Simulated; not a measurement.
# H2S, a composed functional: a self-consistent calculation at fixed positions

Program: an electronic-structure code (development build), plane waves with its own PAW datasets. The cell is a slab in vacuum. It was generated, and needn't be a real material.

## Input

Lengths are in Å, energies in eV and positions fractional. Keys for the starting density, mixing and convergence are left out.

```yaml
crystal:
  lattice:
    - [4.034681, 0.0, 0.0]
    - [2.000624, -3.567713, 0.0]
    - [0.0, 0.0, 12.949521]
  atoms:
    - { symbol: H, position: [0.248133, 0.2856, 0.028399] }
    - { symbol: H, position: [0.895482, 0.010871, 0.175662] }
    - { symbol: S, position: [0.250424, 0.32311, 0.220631] }
kpoints:
  mp_grid: { grid: [5, 5, 1], shift: [0.5, 0.0, 0.0] }
magnetization:
  spin_polarized: false
scf:
  occupations: { method: fermi_dirac }
  lower_state_search: "off"
hamiltonian:
  pseudopotentials: { kind: paw }
  xc: { exchange: r2scan, correlation: pbe }
basis:
  ecutwfc: 500
```

## Result

- Free energy: -931.6415 eV per cell, -310.5472 eV per atom (its zero depends on the PAW datasets)
- Energy extrapolated to zero smearing: -931.6283 eV per cell
- Valence electrons: 8
- k-points at the start of the run: 13
- Spin: not polarised

Electrons near each atom are the smooth valence density's integral over a sphere (radii in Å: H 0.66, S 1.32). The spheres may overlap, only waves up to 11 Å⁻¹ are summed, and the values aren't ionic charges.

| Atom | Electrons |
|---|---|
| H 1 | 0.39 |
| H 2 | 0.36 |
| S 3 | 4.76 |

Long-wave Fourier components of the smooth valence density, as the integral over the cell of the density times exp(-iG·r), in electrons:

| h k l | d, Å | Re | Im |
|---|---|---|---|
| 0 0 1 | 12.950 | 2.43 | -6.72 |
| 0 0 2 | 6.475 | -4.42 | -2.90 |
| 0 0 3 | 4.316 | -2.28 | 3.09 |
| 0 1 0 | 3.568 | -0.93 | -3.46 |
| 1 0 0 | 3.519 | 0.46 | -3.36 |
| 1 1 0 | 3.505 | -2.86 | 1.82 |
| 0 1 1 | 3.440 | -2.95 | -0.30 |
| 0 1 -1 | 3.440 | 2.65 | -1.91 |
| 1 0 1 | 3.396 | -2.53 | -1.39 |
| 1 0 -1 | 3.396 | 2.92 | -0.60 |
| 1 1 1 | 3.383 | 0.73 | 2.80 |
| 1 1 -1 | 3.383 | -2.46 | -1.76 |
| 0 0 4 | 3.237 | 2.39 | 2.08 |
| 0 1 2 | 3.125 | -0.52 | 1.81 |

This state isn't known to be the ground state.
